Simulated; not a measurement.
# Si12Er6, PBE: a self-consistent calculation at fixed positions

Program: an electronic-structure code (development build), plane waves with its own PAW datasets. The cell is a slab in vacuum. It was generated, and needn't be a real material.

## Input

Lengths are in Å, energies in eV and positions fractional. Keys for the starting density, mixing and convergence are left out.

```yaml
crystal:
  lattice:
    - [4.317852, 0.0, 0.0]
    - [0.058249, -3.839684, 0.0]
    - [0.0, 0.0, 32.924147]
  atoms:
    - { symbol: Si, position: [0.940126, 0.468716, 0.085746] }
    - { symbol: Si, position: [0.433788, 0.479011, 0.193171] }
    - { symbol: Si, position: [0.894698, 0.438514, 0.299339] }
    - { symbol: Si, position: [0.428368, 0.426155, 0.40545] }
    - { symbol: Si, position: [0.933618, 0.412365, 0.50718] }
    - { symbol: Si, position: [0.450346, 0.352372, 0.616002] }
    - { symbol: Si, position: [0.400346, 0.482854, 0.054191] }
    - { symbol: Si, position: [0.919655, 0.463056, 0.159578] }
    - { symbol: Si, position: [0.42082, 0.448915, 0.261231] }
    - { symbol: Si, position: [0.907847, 0.403638, 0.372635] }
    - { symbol: Si, position: [0.433708, 0.379574, 0.4742] }
    - { symbol: Si, position: [0.950392, 0.355218, 0.578333] }
    - { symbol: Er, position: [0.913868, 0.997972, 0.020207] }
    - { symbol: Er, position: [0.424145, 0.961797, 0.120721] }
    - { symbol: Er, position: [0.94239, 0.973182, 0.231391] }
    - { symbol: Er, position: [0.42466, 0.933094, 0.334878] }
    - { symbol: Er, position: [0.932981, 0.904284, 0.438566] }
    - { symbol: Er, position: [0.428352, 0.912196, 0.547864] }
kpoints:
  mp_grid: { grid: [4, 5, 1], shift: [0.0, 0.5, 0.0] }
magnetization:
  spin_polarized: false
scf:
  occupations: { method: fermi_dirac }
  lower_state_search: "off"
hamiltonian:
  pseudopotentials: { kind: paw }
  xc: pbe
basis:
  ecutwfc: 420
```

## Result

- Free energy: -80152.7910 eV per cell, -4452.9328 eV per atom (its zero depends on the PAW datasets)
- Energy extrapolated to zero smearing: -80151.2559 eV per cell
- Valence electrons: 180
- k-points at the start of the run: 11
- Spin: not polarised

Electrons near each atom are the smooth valence density's integral over a sphere (radii in Å: Si 1.40, Er 1.40). The spheres may overlap, only waves up to 11 Å⁻¹ are summed, and the values aren't ionic charges.

| Atom | Electrons |
|---|---|
| Si 1 | 3.57 |
| Si 2 | 3.54 |
| Si 3 | 3.44 |
| Si 4 | 3.58 |
| Si 5 | 3.50 |
| Si 6 | 3.05 |
| Si 7 | 3.45 |
| Si 8 | 3.43 |
| Si 9 | 3.53 |
| Si 10 | 3.51 |
| Si 11 | 3.54 |
| Si 12 | 3.37 |
| Er 13 | 20.02 |
| Er 14 | 20.07 |
| Er 15 | 20.09 |
| Er 16 | 20.05 |
| Er 17 | 20.11 |
| Er 18 | 20.07 |

Long-wave Fourier components of the smooth valence density, as its integral over the cell times exp(-iG·r), in electrons:

| h k l | d, Å | Re | Im |
|---|---|---|---|
| 0 0 1 | 32.924 | -23.4 | -79.3 |
| 0 0 2 | 16.462 | 28.6 | -18.1 |
| 0 0 3 | 10.975 | -4.78 | -8.03 |
| 0 0 4 | 8.231 | 9.87 | -23.7 |
| 0 0 5 | 6.585 | 9.20 | -0.72 |
| 0 0 6 | 5.487 | -5.47 | -12.8 |
| 0 0 7 | 4.703 | 21.1 | 2.17 |
| 1 0 0 | 4.317 | 0.21 | -1.10 |
| 1 0 1 | 4.281 | 14.0 | 2.80 |
| 1 0 -1 | 4.281 | 13.1 | 12.5 |
| 1 0 2 | 4.176 | -2.41 | 17.7 |
| 1 0 -2 | 4.176 | 11.6 | -9.03 |
| 0 0 8 | 4.115 | -1.30 | 6.56 |
| 1 0 3 | 4.018 | 8.44 | 0.05 |

This state isn't known to be the ground state.
